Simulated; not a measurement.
# Zn8Ge8, PBEsol: a self-consistent calculation at fixed positions

Program: an electronic-structure code (development build), plane waves with its own PAW datasets. The cell is a known structure type with other elements put in, at an estimated volume. It was generated, and needn't be a real material.

## Input

Lengths are in Å, energies in eV and positions fractional. Keys for the starting density, mixing and convergence are left out.

```yaml
crystal:
  lattice:
    - [5.643381, 0.0, 0.0]
    - [0.0, 7.025637, 0.0]
    - [0.0, 0.0, 7.365074]
  atoms:
    - { symbol: Zn, position: [0.4539, 0.1115, 0.8673] }
    - { symbol: Zn, position: [0.0461, 0.8885, 0.3673] }
    - { symbol: Zn, position: [0.9539, 0.3885, 0.1327] }
    - { symbol: Zn, position: [0.5461, 0.6115, 0.6327] }
    - { symbol: Zn, position: [0.5461, 0.8885, 0.1327] }
    - { symbol: Zn, position: [0.9539, 0.1115, 0.6327] }
    - { symbol: Zn, position: [0.0461, 0.6115, 0.8673] }
    - { symbol: Zn, position: [0.4539, 0.3885, 0.3673] }
    - { symbol: Ge, position: [0.142, 0.0841, 0.1083] }
    - { symbol: Ge, position: [0.358, 0.9159, 0.6083] }
    - { symbol: Ge, position: [0.642, 0.4159, 0.8917] }
    - { symbol: Ge, position: [0.858, 0.5841, 0.3917] }
    - { symbol: Ge, position: [0.858, 0.9159, 0.8917] }
    - { symbol: Ge, position: [0.642, 0.0841, 0.3917] }
    - { symbol: Ge, position: [0.358, 0.5841, 0.1083] }
    - { symbol: Ge, position: [0.142, 0.4159, 0.6083] }
kpoints:
  mp_grid: { grid: [3, 3, 3], shift: [0.5, 0.5, 0.0] }
magnetization:
  spin_polarized: false
scf:
  occupations: { method: fermi_dirac, width: 0.0122 }
  lower_state_search: "off"
hamiltonian:
  pseudopotentials: { kind: paw }
  xc: pbesol
basis:
  ecutwfc: 420
```

## Result

- Free energy: -60270.1885 eV per cell, -3766.8868 eV per atom (its zero depends on the PAW datasets)
- Energy extrapolated to zero smearing: -60270.1828 eV per cell
- Valence electrons: 208
- k-points at the start of the run: 8
- Spin: not polarised

Electrons near each atom are the smooth valence density's integral over a sphere (radii in Å: Zn 1.40, Ge 1.40). The spheres may overlap, only waves up to 11 Å⁻¹ are summed, and the values aren't ionic charges.

| Atom | Electrons |
|---|---|
| Zn 1 | 11.44 |
| Zn 2 | 11.44 |
| Zn 3 | 11.44 |
| Zn 4 | 11.44 |
| Zn 5 | 11.44 |
| Zn 6 | 11.44 |
| Zn 7 | 11.44 |
| Zn 8 | 11.44 |
| Ge 9 | 13.02 |
| Ge 10 | 13.02 |
| Ge 11 | 13.02 |
| Ge 12 | 13.02 |
| Ge 13 | 13.02 |
| Ge 14 | 13.02 |
| Ge 15 | 13.02 |
| Ge 16 | 13.02 |

Long-wave Fourier components of the smooth valence density, as its integral over the cell times exp(-iG·r), in electrons:

| h k l | d, Å | Re | Im |
|---|---|---|---|
| 1 1 1 | 3.777 | -0.48 | 0.00 |
| 1 1 -1 | 3.777 | -0.48 | 0.00 |
| 1 -1 1 | 3.777 | -0.48 | 0.00 |
| 1 -1 -1 | 3.777 | -0.48 | 0.00 |
| 0 0 2 | 3.683 | 10.7 | 0.00 |
| 0 2 0 | 3.513 | 53.4 | 0.00 |
| 0 2 1 | 3.171 | 6.91 | 0.00 |
| 0 2 -1 | 3.171 | -6.91 | 0.00 |
| 1 0 2 | 3.084 | -40.2 | 0.00 |
| 1 0 -2 | 3.084 | 40.2 | 0.00 |
| 1 1 2 | 2.824 | -63.0 | 0.00 |
| 1 1 -2 | 2.824 | 63.0 | 0.00 |
| 1 -1 2 | 2.824 | 63.0 | 0.00 |
| 1 -1 -2 | 2.824 | -63.0 | 0.00 |

This state isn't known to be the ground state.
